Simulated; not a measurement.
# Dy2Ag2, PBE: a self-consistent calculation at fixed positions

Program: an electronic-structure code (development build), plane waves with its own PAW datasets. The cell is strained, with displaced atoms. It was generated, and needn't be a real material.

## Input

Lengths are in Å, energies in eV and positions fractional. Keys for the starting density, mixing and convergence are left out.

```yaml
crystal:
  lattice:
    - [7.305225, 0.003413, -0.038039]
    - [0.001706, 3.646712, -0.014356]
    - [-0.01902, -0.014356, 3.667387]
  atoms:
    - { symbol: Dy, position: [0.250274, 0.491613, 0.471936], spin: 5.0 }
    - { symbol: Dy, position: [0.711453, 0.5465, 0.486646], spin: -5.0 }
    - { symbol: Ag, position: [0.965561, 0.023723, 0.969313] }
    - { symbol: Ag, position: [0.487762, 0.998429, 0.88936] }
kpoints:
  mp_grid: { grid: [3, 5, 5], shift: [0.5, 0.5, 0.5] }
magnetization:
  spin_polarized: true
scf:
  occupations: { method: cold, width: 0.0107 }
hamiltonian:
  pseudopotentials: { kind: paw }
  xc: pbe
basis:
  ecutwfc: 420
```

## Result

- Free energy: -36392.7052 eV per cell, -9098.1763 eV per atom (its zero depends on the PAW datasets)
- Energy extrapolated to zero smearing: -36392.7052 eV per cell
- Valence electrons: 78
- k-points at the start of the run: 38
- Spin: collinear
- Total spin moment of the cell: about 0.0 μB

Electrons near each atom are the smooth valence density's integral over a sphere (radii in Å: Dy 1.40, Ag 1.40). The spheres may overlap, only waves up to 11 Å⁻¹ are summed, and the values aren't ionic charges. The spin moments are the program's own, from other spheres that don't overlap.

| Atom | Electrons | Spin moment, μB |
|---|---|---|
| Dy 1 | 17.80 | 4.54 |
| Dy 2 | 17.85 | -4.55 |
| Ag 3 | 18.05 | 0.00 |
| Ag 4 | 18.21 | 0.00 |

Long-wave Fourier components of the smooth valence density, as its integral over the cell times exp(-iG·r), in electrons:

| h k l | d, Å | Re | Im |
|---|---|---|---|
| 1 0 0 | 7.305 | -4.75 | 1.91 |
| 0 0 1 | 3.667 | -3.20 | 8.26 |
| 2 0 0 | 3.652 | 0.29 | 1.62 |
| 0 1 0 | 3.647 | 0.62 | 1.38 |
| 1 0 -1 | 3.291 | 7.02 | 8.09 |
| 1 1 0 | 3.264 | -1.28 | -0.27 |
| 1 0 1 | 3.264 | 4.70 | -3.52 |
| 1 -1 0 | 3.261 | 6.67 | 5.73 |
| 2 0 -1 | 2.601 | 41.9 | -0.73 |
| 0 1 -1 | 2.596 | 40.9 | -16.4 |
| 2 1 0 | 2.582 | 43.8 | 7.62 |
| 2 -1 0 | 2.579 | 39.4 | 14.9 |
| 0 1 1 | 2.576 | 41.4 | 7.92 |
| 2 0 1 | 2.575 | 36.7 | 22.8 |

This state isn't known to be the ground state. An open f shell has many self-consistent states, and a run often ends in a higher one.
